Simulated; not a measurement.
# Se4Ga2Cd, r2SCAN: a self-consistent calculation at fixed positions

Program: an electronic-structure code (development build), plane waves with its own PAW datasets. The cell is a slab in vacuum. It was generated, and needn't be a real material.

## Input

Lengths are in Å, energies in eV and positions fractional. Keys for the starting density, mixing and convergence are left out.

```yaml
crystal:
  lattice:
    - [6.743115, 0.0, 0.0]
    - [2.33477, 5.131095, 0.0]
    - [0.0, 0.0, 20.05378749]
  atoms:
    - { symbol: Se, position: [0.777716, 0.336101, 0.38017475] }
    - { symbol: Se, position: [0.614684, 0.387047, 0.55804521] }
    - { symbol: Se, position: [0.934265, 0.751006, 0.49186571] }
    - { symbol: Se, position: [0.385152, 0.077055, 0.41366588] }
    - { symbol: Ga, position: [0.881696, 0.554033, 0.61982526] }
    - { symbol: Ga, position: [0.012331, 0.466895, 0.42056164] }
    - { symbol: Cd, position: [0.32455, 0.816134, 0.53861639] }
kpoints:
  mp_grid: { grid: [3, 4, 1], shift: [0.0, 0.0, 0.0] }
magnetization:
  spin_polarized: false
scf:
  occupations: { method: fermi_dirac }
hamiltonian:
  pseudopotentials: { kind: paw }
  xc: r2scan
basis:
  ecutwfc: 500
efield:
  axis: 3
  dipole_correction: true
```

## Result

- Free energy: -37758.9066 eV per cell, -5394.1295 eV per atom (its zero depends on the PAW datasets)
- Energy extrapolated to zero smearing: -37758.7861 eV per cell
- Valence electrons: 110
- k-points at the start of the run: 7
- Spin: not polarised

Electrons near each atom are the smooth valence density's integral over a sphere (radii in Å: Se 1.40, Ga 1.40, Cd 1.40). The spheres may overlap, only waves up to 11 Å⁻¹ are summed, and the values aren't ionic charges.

| Atom | Electrons |
|---|---|
| Se 1 | 14.91 |
| Se 2 | 14.94 |
| Se 3 | 15.22 |
| Se 4 | 14.72 |
| Ga 5 | 11.56 |
| Ga 6 | 12.56 |
| Cd 7 | 18.59 |

Long-wave Fourier components of the smooth valence density, as its integral over the cell times exp(-iG·r), in electrons:

| h k l | d, Å | Re | Im |
|---|---|---|---|
| 0 0 1 | 20.054 | -95.6 | -6.85 |
| 0 0 2 | 10.027 | 59.4 | 9.42 |
| 0 0 3 | 6.685 | -18.1 | -5.74 |
| 1 0 0 | 6.138 | 5.97 | 11.2 |
| 1 0 1 | 5.869 | -4.35 | -8.70 |
| 1 0 -1 | 5.869 | -3.76 | -4.14 |
| 1 0 2 | 5.235 | 1.06 | 1.78 |
| 1 0 -2 | 5.235 | -1.33 | -10.8 |
| 0 1 0 | 5.131 | -20.0 | 3.50 |
| 1 1 0 | 5.115 | -4.95 | -18.7 |
| 0 0 4 | 5.013 | -12.1 | -3.03 |
| 0 1 1 | 4.971 | 0.25 | -12.6 |
| 0 1 -1 | 4.971 | 29.7 | -1.35 |
| 1 1 1 | 4.956 | 1.08 | 19.7 |

This state isn't known to be the ground state.
